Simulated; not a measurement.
# W3AuO, PBEsol: a self-consistent calculation at fixed positions

Program: an electronic-structure code (development build), plane waves with its own PAW datasets. The cell is a known structure type with other elements put in, at an estimated volume. It was generated, and needn't be a real material.

## Input

Lengths are in Å, energies in eV and positions fractional. Keys for the starting density, mixing and convergence are left out.

```yaml
crystal:
  lattice:
    - [4.30105255, 0.0, 0.0]
    - [0.0, 4.30105255, 0.0]
    - [0.0, 0.0, 4.30105255]
  atoms:
    - { symbol: W, position: [0.5, 0.5, 0.0] }
    - { symbol: W, position: [0.0, 0.5, 0.5] }
    - { symbol: W, position: [0.5, 0.0, 0.5] }
    - { symbol: Au, position: [0.0, 0.0, 0.0] }
    - { symbol: O, position: [0.5, 0.5, 0.5] }
kpoints:
  mp_grid: { grid: [4, 4, 4], shift: [0.5, 0.5, 0.5] }
magnetization:
  spin_polarized: false
scf:
  occupations: { method: gaussian, width: 0.0418 }
  lower_state_search: "off"
hamiltonian:
  pseudopotentials: { kind: paw }
  xc: pbesol
basis:
  ecutwfc: 420
```

## Result

- Free energy: -44333.6382 eV per cell, -8866.7276 eV per atom (its zero depends on the PAW datasets)
- Energy extrapolated to zero smearing: -44333.6346 eV per cell
- Valence electrons: 67
- k-points at the start of the run: 4
- Spin: not polarised

Electrons near each atom are the smooth valence density's integral over a sphere (radii in Å: W 1.40, Au 1.40, O 0.95). The spheres may overlap, only waves up to 11 Å⁻¹ are summed, and the values aren't ionic charges.

| Atom | Electrons |
|---|---|
| W 1 | 12.31 |
| W 2 | 12.31 |
| W 3 | 12.31 |
| Au 4 | 17.84 |
| O 5 | 5.83 |

Long-wave Fourier components of the smooth valence density, as its integral over the cell times exp(-iG·r), in electrons:

| h k l | d, Å | Re | Im |
|---|---|---|---|
| 0 0 1 | 4.301 | -0.05 | 0.00 |
| 0 1 0 | 4.301 | -0.05 | 0.00 |
| 1 0 0 | 4.301 | -0.05 | 0.00 |
| 0 1 1 | 3.041 | 8.62 | 0.00 |
| 0 1 -1 | 3.041 | 8.62 | 0.00 |
| 1 0 1 | 3.041 | 8.62 | 0.00 |
| 1 0 -1 | 3.041 | 8.62 | 0.00 |
| 1 1 0 | 3.041 | 8.62 | 0.00 |
| 1 -1 0 | 3.041 | 8.62 | 0.00 |
| 1 1 1 | 2.483 | 22.8 | 0.00 |
| 1 1 -1 | 2.483 | 22.8 | 0.00 |
| 1 -1 1 | 2.483 | 22.8 | 0.00 |
| 1 -1 -1 | 2.483 | 22.8 | 0.00 |
| 0 0 2 | 2.151 | 24.5 | 0.00 |

This state isn't known to be the ground state.
